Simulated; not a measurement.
# MnNbF6, r2SCAN +U: a self-consistent calculation at fixed positions

Program: an electronic-structure code (development build), plane waves with its own PAW datasets. The cell is strained, with displaced atoms. It was generated, and needn't be a real material.

## Input

Lengths are in Å, energies in eV and positions fractional. Keys for the starting density, mixing and convergence are left out.

```yaml
crystal:
  lattice:
    - [5.128662, -0.011962, 0.116657]
    - [-2.57469, 4.800221, -0.170326]
    - [0.110883, -3.311424, 4.96225]
  atoms:
    - { symbol: Mn, position: [0.49536, 0.989825, 0.488671] }
    - { symbol: Nb, position: [0.006851, 0.006159, 0.998756] }
    - { symbol: F, position: [0.336365, 0.478521, 0.240051] }
    - { symbol: F, position: [0.759204, 0.104174, 0.244872] }
    - { symbol: F, position: [0.140037, 0.901191, 0.245025] }
    - { symbol: F, position: [0.656936, 0.527048, 0.762241] }
    - { symbol: F, position: [0.245194, 0.897765, 0.757859] }
    - { symbol: F, position: [0.859416, 0.095382, 0.757646] }
kpoints:
  mp_grid: { grid: [4, 5, 4], shift: [0.5, 0.0, 0.0] }
magnetization:
  spin_polarized: true
scf:
  occupations: { method: fermi_dirac, width: 0.0783 }
hamiltonian:
  pseudopotentials: { kind: paw }
  xc: r2scan
  hubbard:
    projectors: atomic
    sites:
      - { species: Mn, l: d, u_eff: 5.69 }
      - { species: Nb, l: d, u_eff: 1.11 }
basis:
  ecutwfc: 500
```

## Result

- Free energy: -13331.3877 eV per cell, -1666.4235 eV per atom (its zero depends on the PAW datasets)
- Energy extrapolated to zero smearing: -13331.3874 eV per cell
- Valence electrons: 70
- k-points at the start of the run: 40
- Spin: collinear
- Total spin moment of the cell: about 4.0 μB

Electrons near each atom are the smooth valence density's integral over a sphere (radii in Å: Mn 1.40, Nb 1.40, F 0.96). The spheres may overlap, only waves up to 11 Å⁻¹ are summed, and the values aren't ionic charges. The spin moments are the program's own, from other spheres that don't overlap.

| Atom | Electrons | Spin moment, μB |
|---|---|---|
| Mn 1 | 14.00 | 4.26 |
| Nb 2 | 11.91 | -0.44 |
| F 3 | 6.81 | -0.01 |
| F 4 | 6.80 | 0.01 |
| F 5 | 6.77 | 0.00 |
| F 6 | 6.78 | -0.01 |
| F 7 | 6.81 | 0.01 |
| F 8 | 6.77 | -0.01 |

Long-wave Fourier components of the smooth valence density, as the integral over the cell of the density times exp(-iG·r), in electrons:

| h k l | d, Å | Re | Im |
|---|---|---|---|
| 0 0 1 | 4.880 | -1.03 | -0.82 |
| 0 1 -1 | 4.617 | -0.87 | -0.42 |
| 1 0 0 | 4.333 | -1.36 | -0.84 |
| 1 -1 0 | 4.251 | -1.03 | 0.73 |
| 1 -1 1 | 3.958 | 27.2 | 0.83 |
| 0 1 0 | 3.925 | 27.5 | 0.68 |
| 1 0 -1 | 3.814 | 27.0 | -0.44 |
| 0 1 -2 | 2.976 | 10.1 | -1.55 |
| 1 0 1 | 2.866 | 9.43 | 0.47 |
| 1 -1 -1 | 2.764 | 10.2 | -1.49 |
| 1 -2 1 | 2.714 | 2.09 | -0.13 |
| 1 1 -1 | 2.707 | 1.79 | -0.26 |
| 2 -1 0 | 2.562 | 2.13 | 0.09 |
| 1 -1 2 | 2.529 | -4.51 | -1.19 |

This state isn't known to be the ground state.
